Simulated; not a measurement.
# Sb4Co4, a composed functional +U: a self-consistent calculation at fixed positions

Program: an electronic-structure code (development build), plane waves with its own PAW datasets. The cell is strained, with displaced atoms. It was generated, and needn't be a real material.

## Input

Lengths are in Å, energies in eV and positions fractional. Keys for the starting density, mixing and convergence are left out.

```yaml
crystal:
  lattice:
    - [5.685631, 3.149675, 0.05148]
    - [-2.048318, 3.414865, -0.047935]
    - [0.06592, -0.035345, 5.225061]
  atoms:
    - { symbol: Sb, position: [0.183406, 0.502093, 0.249832] }
    - { symbol: Sb, position: [0.652792, 0.952422, 0.262265] }
    - { symbol: Sb, position: [0.327538, 0.030103, 0.719453] }
    - { symbol: Sb, position: [0.842797, 0.502468, 0.732834] }
    - { symbol: Co, position: [0.998862, 0.013926, 0.002114] }
    - { symbol: Co, position: [0.52415, 0.518247, 0.007314] }
    - { symbol: Co, position: [0.003295, 0.989331, 0.480862] }
    - { symbol: Co, position: [0.487569, 0.483412, 0.492804] }
kpoints:
  mp_grid: { grid: [3, 5, 4], shift: [0.0, 0.5, 0.0] }
magnetization:
  spin_polarized: false
scf:
  occupations: { method: fermi_dirac, width: 0.0629 }
  lower_state_search: "off"
hamiltonian:
  pseudopotentials: { kind: paw }
  xc: { exchange: { pbe: 0.16, rpw86: 0.84 }, correlation: lda }
  hubbard:
    projectors: all-electron-ortho-atomic
    sites: [{ species: Co, l: d, u_eff: 5.17 }]
basis:
  ecutwfc: 420
```

## Result

- Free energy: -47032.3000 eV per cell, -5879.0375 eV per atom (its zero depends on the PAW datasets)
- Energy extrapolated to zero smearing: -47032.2652 eV per cell
- Valence electrons: 128
- k-points at the start of the run: 31
- Spin: not polarised

Electrons near each atom are the smooth valence density's integral over a sphere (radii in Å: Sb 1.40, Co 1.39). The spheres may overlap, only waves up to 11 Å⁻¹ are summed, and the values aren't ionic charges.

| Atom | Electrons |
|---|---|
| Sb 1 | 13.38 |
| Sb 2 | 13.40 |
| Sb 3 | 13.33 |
| Sb 4 | 13.33 |
| Co 5 | 16.92 |
| Co 6 | 17.11 |
| Co 7 | 17.14 |
| Co 8 | 17.33 |

Eigenvalues of the Hubbard occupation matrices (for one spin):

- Co 5 3d: 0.62 0.67 0.90 0.96 0.96
- Co 6 3d: 0.65 0.69 0.88 0.94 0.96
- Co 7 3d: 0.66 0.68 0.88 0.95 0.95
- Co 8 3d: 0.68 0.72 0.85 0.94 0.95

Long-wave Fourier components of the smooth valence density, as the integral over the cell of the density times exp(-iG·r), in electrons:

| h k l | d, Å | Re | Im |
|---|---|---|---|
| 1 0 0 | 6.495 | -0.89 | -0.92 |
| 0 0 1 | 5.223 | -4.48 | -3.71 |
| 1 0 1 | 4.100 | 0.40 | 6.05 |
| 1 0 -1 | 4.041 | 1.67 | 1.72 |
| 0 1 0 | 3.979 | -0.62 | 1.32 |
| 1 -1 0 | 3.446 | 39.0 | -0.15 |
| 1 1 0 | 3.342 | 30.1 | -2.27 |
| 2 0 0 | 3.248 | 33.7 | -1.65 |
| 0 1 -1 | 3.202 | -5.91 | 1.33 |
| 0 1 1 | 3.130 | 3.14 | 0.60 |
| 1 -1 1 | 2.915 | 32.6 | 0.24 |
| 1 -1 -1 | 2.839 | -29.5 | 7.47 |
| 1 1 -1 | 2.831 | -24.6 | -2.82 |
| 1 1 1 | 2.800 | 28.0 | -8.19 |

This state isn't known to be the ground state. Spin polarisation was switched off, and a magnetic state may lie much lower.
